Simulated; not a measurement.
# TlBrCl4, PBE: a self-consistent calculation at fixed positions

Program: an electronic-structure code (development build), plane waves with its own PAW datasets. The cell is a known structure type with other elements put in, at an estimated volume. It was generated, and needn't be a real material.

## Input

Lengths are in Å, energies in eV and positions fractional. Keys for the starting density, mixing and convergence are left out.

```yaml
crystal:
  lattice:
    - [0.0, 4.757791, 4.757791]
    - [4.757791, 0.0, 4.757791]
    - [4.757791, 4.757791, 0.0]
  atoms:
    - { symbol: Tl, position: [0.5, 0.5, 0.5] }
    - { symbol: Br, position: [0.0, 0.0, 0.0] }
    - { symbol: Cl, position: [0.127, 0.127, 0.127] }
    - { symbol: Cl, position: [0.619, 0.127, 0.127] }
    - { symbol: Cl, position: [0.127, 0.127, 0.619] }
    - { symbol: Cl, position: [0.127, 0.619, 0.127] }
kpoints:
  mp_grid: { grid: [4, 4, 4], shift: [0.0, 0.0, 0.0] }
magnetization:
  spin_polarized: false
scf:
  occupations: { method: fermi_dirac, width: 0.0248 }
  lower_state_search: "off"
hamiltonian:
  pseudopotentials: { kind: paw }
  xc: pbe
basis:
  ecutwfc: 420
```

## Result

- Free energy: -18540.1738 eV per cell, -3090.0290 eV per atom (its zero depends on the PAW datasets)
- Energy extrapolated to zero smearing: -18540.1710 eV per cell
- Valence electrons: 48
- k-points at the start of the run: 8
- Spin: not polarised

Electrons near each atom are the smooth valence density's integral over a sphere (radii in Å: Tl 1.40, Br 1.40, Cl 1.28). The spheres may overlap, only waves up to 11 Å⁻¹ are summed, and the values aren't ionic charges.

| Atom | Electrons |
|---|---|
| Tl 1 | 11.04 |
| Br 2 | 7.06 |
| Cl 3 | 6.33 |
| Cl 4 | 6.33 |
| Cl 5 | 6.33 |
| Cl 6 | 6.33 |

Long-wave Fourier components of the smooth valence density, as its integral over the cell times exp(-iG·r), in electrons:

| h k l | d, Å | Re | Im |
|---|---|---|---|
| 0 1 0 | 5.494 | 2.65 | -8.47 |
| 1 0 0 | 5.494 | 2.65 | -8.47 |
| 1 1 1 | 5.494 | 2.65 | 8.47 |
| 0 0 1 | 5.494 | 2.65 | -8.47 |
| 0 1 1 | 4.758 | 13.7 | 0.00 |
| 1 0 1 | 4.758 | 13.7 | 0.00 |
| 1 1 0 | 4.758 | 13.7 | 0.00 |
| 1 -1 0 | 3.364 | 10.8 | 0.00 |
| 1 2 1 | 3.364 | 10.8 | 0.00 |
| 2 1 1 | 3.364 | 10.8 | 0.00 |
| 0 1 -1 | 3.364 | 10.8 | 0.00 |
| 1 0 -1 | 3.364 | 10.8 | 0.00 |
| 1 1 2 | 3.364 | 10.8 | 0.00 |
| 0 2 1 | 2.869 | -8.85 | -4.62 |

This state isn't known to be the ground state.
